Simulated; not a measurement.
# Ti2F2S6, a composed functional: a self-consistent calculation at fixed positions

Program: an electronic-structure code (development build), plane waves with its own PAW datasets. The cell is a known structure type with other elements put in, then strained and with its atoms displaced. It was generated, and needn't be a real material.

## Input

Lengths are in Å, energies in eV and positions fractional. Keys for the starting density, mixing and convergence are left out.

```yaml
crystal:
  lattice:
    - [5.484943, 3.483446, -0.005481]
    - [5.535749, -3.564041, -0.007816]
    - [3.769729, -0.029291, -5.366238]
  atoms:
    - { symbol: Ti, position: [0.234294, 0.750233, 0.009071] }
    - { symbol: Ti, position: [0.746772, 0.245086, 0.006268] }
    - { symbol: F, position: [0.158091, 0.13653, 0.409204] }
    - { symbol: F, position: [0.85355, 0.846134, 0.579971] }
    - { symbol: S, position: [0.777424, 0.236518, 0.505504] }
    - { symbol: S, position: [0.22951, 0.778214, 0.489609] }
    - { symbol: S, position: [0.191762, 0.208592, 0.664615] }
    - { symbol: S, position: [0.791349, 0.81445, 0.32822] }
    - { symbol: S, position: [0.307991, 0.307742, 0.07033] }
    - { symbol: S, position: [0.670717, 0.70475, 0.938833] }
kpoints:
  mp_grid: { grid: [3, 3, 4], shift: [0.0, 0.0, 0.5] }
magnetization:
  spin_polarized: false
scf:
  occupations: { method: fermi_dirac }
  lower_state_search: "off"
hamiltonian:
  pseudopotentials: { kind: paw }
  xc:
    exchange: { pbe: { weight: 1.0, kappa: 0.717, mu: 0.1316 } }
    correlation: lyp
basis:
  ecutwfc: 420
```

## Result

- Free energy: -11848.6648 eV per cell, -1184.8665 eV per atom (its zero depends on the PAW datasets)
- Energy extrapolated to zero smearing: -11848.4741 eV per cell
- Valence electrons: 74
- k-points at the start of the run: 18
- Spin: not polarised

Electrons near each atom are the smooth valence density's integral over a sphere (radii in Å: Ti 1.40, F 0.96, S 1.32). The spheres may overlap, only waves up to 11 Å⁻¹ are summed, and the values aren't ionic charges.

| Atom | Electrons |
|---|---|
| Ti 1 | 10.47 |
| Ti 2 | 10.48 |
| F 3 | 6.68 |
| F 4 | 6.65 |
| S 5 | 4.93 |
| S 6 | 4.95 |
| S 7 | 5.07 |
| S 8 | 5.14 |
| S 9 | 5.25 |
| S 10 | 5.14 |

Long-wave Fourier components of the smooth valence density, as its integral over the cell times exp(-iG·r), in electrons:

| h k l | d, Å | Re | Im |
|---|---|---|---|
| 0 1 0 | 5.582 | 9.37 | 0.25 |
| 1 0 0 | 5.520 | 8.42 | -0.29 |
| 0 0 1 | 5.362 | 3.51 | -1.75 |
| 1 1 1 | 5.243 | 12.3 | 0.81 |
| 0 1 1 | 4.822 | -11.7 | -0.86 |
| 1 0 1 | 4.778 | -13.0 | 0.20 |
| 1 1 0 | 4.505 | 10.2 | 0.71 |
| 1 -1 0 | 3.523 | 1.83 | -0.38 |
| 0 1 -1 | 3.320 | -7.73 | 0.57 |
| 1 0 -1 | 3.308 | -6.78 | -0.13 |
| 1 1 2 | 3.278 | 28.3 | 0.09 |
| 1 2 1 | 3.276 | 12.0 | 0.50 |
| 2 1 1 | 3.238 | 11.9 | 0.53 |
| 1 -1 -1 | 2.945 | -15.6 | 0.21 |

This state isn't known to be the ground state.
